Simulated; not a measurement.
# H4Pr2, PBEsol: a self-consistent calculation at fixed positions

Program: an electronic-structure code (development build), plane waves with its own PAW datasets. The cell is a known structure type with other elements put in, then strained and with its atoms displaced. It was generated, and needn't be a real material.

## Input

Lengths are in Å, energies in eV and positions fractional. Keys for the starting density, mixing and convergence are left out.

```yaml
crystal:
  lattice:
    - [5.015692, 0.009955, 0.02245]
    - [0.009955, 4.995623, 0.000307]
    - [0.015013, 0.000206, 3.34852]
  atoms:
    - { symbol: H, position: [0.312412, 0.287047, 0.069211] }
    - { symbol: H, position: [0.171784, 0.829493, 0.516571] }
    - { symbol: H, position: [0.704225, 0.667597, 0.997514] }
    - { symbol: H, position: [0.799127, 0.162427, 0.464106] }
    - { symbol: Pr, position: [0.007263, 0.963166, 0.974278], spin: 2.0 }
    - { symbol: Pr, position: [0.493734, 0.463207, 0.520895], spin: 2.0 }
kpoints:
  mp_grid: { grid: [4, 4, 5], shift: [0.5, 0.5, 0.5] }
magnetization:
  spin_polarized: true
scf:
  occupations: { method: fermi_dirac }
hamiltonian:
  pseudopotentials: { kind: paw }
  xc: pbesol
basis:
  ecutwfc: 420
```

## Result

- Free energy: -13746.3881 eV per cell, -2291.0647 eV per atom (its zero depends on the PAW datasets)
- Energy extrapolated to zero smearing: -13746.1376 eV per cell
- Valence electrons: 30
- k-points at the start of the run: 40
- Spin: collinear
- Total spin moment of the cell: about 5.2 μB

Electrons near each atom are the smooth valence density's integral over a sphere (radii in Å: H 0.66, Pr 1.40). The spheres may overlap, only waves up to 11 Å⁻¹ are summed, and the values aren't ionic charges. The spin moments are the program's own, from other spheres that don't overlap.

| Atom | Electrons | Spin moment, μB |
|---|---|---|
| H 1 | 0.72 | 0.01 |
| H 2 | 0.75 | 0.01 |
| H 3 | 0.70 | 0.01 |
| H 4 | 0.70 | 0.01 |
| Pr 5 | 10.62 | 1.70 |
| Pr 6 | 10.55 | 1.83 |

Long-wave Fourier components of the smooth valence density, as the integral over the cell of the density times exp(-iG·r), in electrons:

| h k l | d, Å | Re | Im |
|---|---|---|---|
| 1 0 0 | 5.016 | 0.11 | -0.68 |
| 0 1 0 | 4.996 | 0.27 | -0.07 |
| 1 1 0 | 3.546 | 13.9 | 3.21 |
| 1 -1 0 | 3.532 | 14.0 | -3.61 |
| 0 0 1 | 3.348 | -0.09 | 1.42 |
| 1 0 1 | 2.796 | 8.91 | 0.27 |
| 0 1 1 | 2.781 | 7.83 | 2.36 |
| 0 1 -1 | 2.781 | 8.94 | 2.05 |
| 1 0 -1 | 2.773 | 8.83 | -0.22 |
| 2 0 0 | 2.508 | 6.54 | -0.12 |
| 0 2 0 | 2.498 | 5.97 | 3.48 |
| 1 1 1 | 2.442 | -2.28 | 0.69 |
| 1 -1 1 | 2.438 | 2.34 | 0.44 |
| 1 1 -1 | 2.427 | -2.14 | -1.89 |

This state isn't known to be the ground state. An open f shell has many self-consistent states, and a run often ends in a higher one.
